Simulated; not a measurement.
# RuNaO2, r2SCANh: a self-consistent calculation at fixed positions

Program: an electronic-structure code (development build), plane waves with its own PAW datasets. The cell matches entry 4343904 of the Crystallography Open Database, at 0.986 times its volume per atom.

## Input

Lengths are in Å, energies in eV and positions fractional. Keys for the starting density, mixing and convergence are left out.

```yaml
crystal:
  lattice:
    - [1.502228, 2.601934, 0.0]
    - [-1.502228, 2.601934, 0.0]
    - [0.0, -1.73462, 5.472233]
  atoms:
    - { symbol: Ru, position: [0.5, 0.5, 0.5], spin: 2.0 }
    - { symbol: Na, position: [0.0, 0.0, 0.0] }
    - { symbol: O, position: [0.235, 0.235, 0.705] }
    - { symbol: O, position: [0.765, 0.765, 0.295] }
kpoints:
  mp_grid: { grid: [7, 7, 4], shift: [0, 0, 0] }
magnetization:
  spin_polarized: true
scf:
  occupations: { method: fermi_dirac }
hamiltonian:
  pseudopotentials: { kind: paw }
  xc: r2scanh
basis:
  ecutwfc: 500
```

## Result

- Free energy: -8515.4424 eV per cell, -2128.8606 eV per atom (its zero depends on the PAW datasets)
- Energy extrapolated to zero smearing: -8515.4414 eV per cell
- Valence electrons: 37
- k-points at the start of the run: 60
- Spin: collinear
- Total spin moment of the cell: about 1.0 μB

Electrons near each atom are the smooth valence density's integral over a sphere (radii in Å: Ru 1.40, Na 1.40, O 0.95). The spheres may overlap, only waves up to 11 Å⁻¹ are summed, and the values aren't ionic charges. The spin moments are the program's own, from other spheres that don't overlap.

| Atom | Electrons | Spin moment, μB |
|---|---|---|
| Ru 1 | 15.48 | 0.69 |
| Na 2 | 8.50 | 0.00 |
| O 3 | 5.77 | 0.06 |
| O 4 | 5.77 | 0.06 |

Long-wave Fourier components of the smooth valence density, as its integral over the cell times exp(-iG·r), in electrons:

| h k l | d, Å | Re | Im |
|---|---|---|---|
| 0 0 1 | 5.472 | -8.56 | 0.00 |
| 0 0 2 | 2.736 | 8.01 | 0.00 |
| 0 1 0 | 2.570 | -1.20 | 0.00 |
| 1 0 0 | 2.570 | -1.20 | 0.00 |
| 1 1 -1 | 2.570 | -1.20 | 0.00 |
| 1 1 0 | 2.480 | 6.35 | 0.00 |
| 0 1 -1 | 2.480 | 6.35 | 0.00 |
| 1 0 -1 | 2.480 | 6.35 | 0.00 |
| 0 1 1 | 2.197 | 18.8 | 0.00 |
| 1 0 1 | 2.197 | 18.8 | 0.00 |
| 1 1 -2 | 2.197 | 18.8 | 0.00 |
| 0 1 -2 | 2.039 | 2.09 | 0.00 |
| 1 0 -2 | 2.039 | 2.09 | 0.00 |
| 1 1 1 | 2.039 | 2.09 | 0.00 |

This state isn't known to be the ground state.
